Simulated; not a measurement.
# SrSn3Pd, PBE with spin-orbit coupling: a self-consistent calculation at fixed positions

Program: an electronic-structure code (development build), plane waves with its own PAW datasets. The cell is a crystal's, with a point defect. It was generated, and needn't be a real material.

## Input

Lengths are in Å, energies in eV and positions fractional. Keys for the starting density, mixing and convergence are left out.

```yaml
crystal:
  lattice:
    - [-0.002647, 4.604374, 0.077328]
    - [4.703923, -0.002647, -0.005663]
    - [2.357276, 2.210218, -5.362238]
  atoms:
    - { symbol: Sr, position: [0.023136, 0.99811, 0.996972] }
    - { symbol: Sn, position: [0.653716, 0.651406, 0.740993] }
    - { symbol: Pd, position: [0.726925, 0.247406, 0.508008], spin: 1, spin_axis: [0.37652, 0.35303, -0.8565] }
    - { symbol: Sn, position: [0.238057, 0.775146, 0.50538] }
    - { symbol: Sn, position: [0.417898, 0.404276, 0.162751] }
kpoints:
  mp_grid: { grid: [4, 4, 4], shift: [0.0, 0.5, 0.0] }
magnetization:
  noncollinear: true
  spin_orbit: true
scf:
  occupations: { method: fermi_dirac }
hamiltonian:
  pseudopotentials: { kind: paw_fr }
  xc: pbe
basis:
  ecutwfc: 420
```

## Result

- Free energy: -28598.2161 eV per cell, -5719.6432 eV per atom (its zero depends on the PAW datasets)
- Energy extrapolated to zero smearing: -28598.1937 eV per cell
- Valence electrons: 70
- k-points at the start of the run: 64
- Spin: spinor wavefunctions, with every site's spin moment under 0.01 μB

Electrons near each atom are the smooth valence density's integral over a sphere (radii in Å: Sr 1.40, Sn 1.40, Pd 1.40). The spheres may overlap, only waves up to 11 Å⁻¹ are summed, and the values aren't ionic charges.

| Atom | Electrons |
|---|---|
| Sr 1 | 8.07 |
| Sn 2 | 12.83 |
| Pd 3 | 17.29 |
| Sn 4 | 12.44 |
| Sn 5 | 12.62 |

Long-wave Fourier components of the smooth valence density, as its integral over the cell times exp(-iG·r), in electrons:

| h k l | d, Å | Re | Im |
|---|---|---|---|
| 0 0 1 | 5.396 | -14.3 | 2.97 |
| 0 1 1 | 4.316 | -12.8 | 2.19 |
| 0 1 0 | 4.308 | -6.36 | -1.52 |
| 1 0 0 | 4.286 | -9.93 | 6.41 |
| 1 0 1 | 4.183 | -9.93 | -6.14 |
| 1 -1 0 | 3.292 | 1.59 | -5.32 |
| 1 1 1 | 3.288 | 1.04 | -2.64 |
| 1 0 -1 | 2.881 | 12.2 | -7.69 |
| 0 1 2 | 2.861 | 9.30 | -1.39 |
| 0 1 -1 | 2.854 | 9.58 | -0.25 |
| 1 -1 -1 | 2.843 | 26.7 | 1.78 |
| 1 1 0 | 2.836 | 23.7 | 0.27 |
| 1 0 2 | 2.789 | 8.42 | 4.72 |
| 1 1 2 | 2.780 | 28.9 | 0.48 |

This state isn't known to be the ground state.
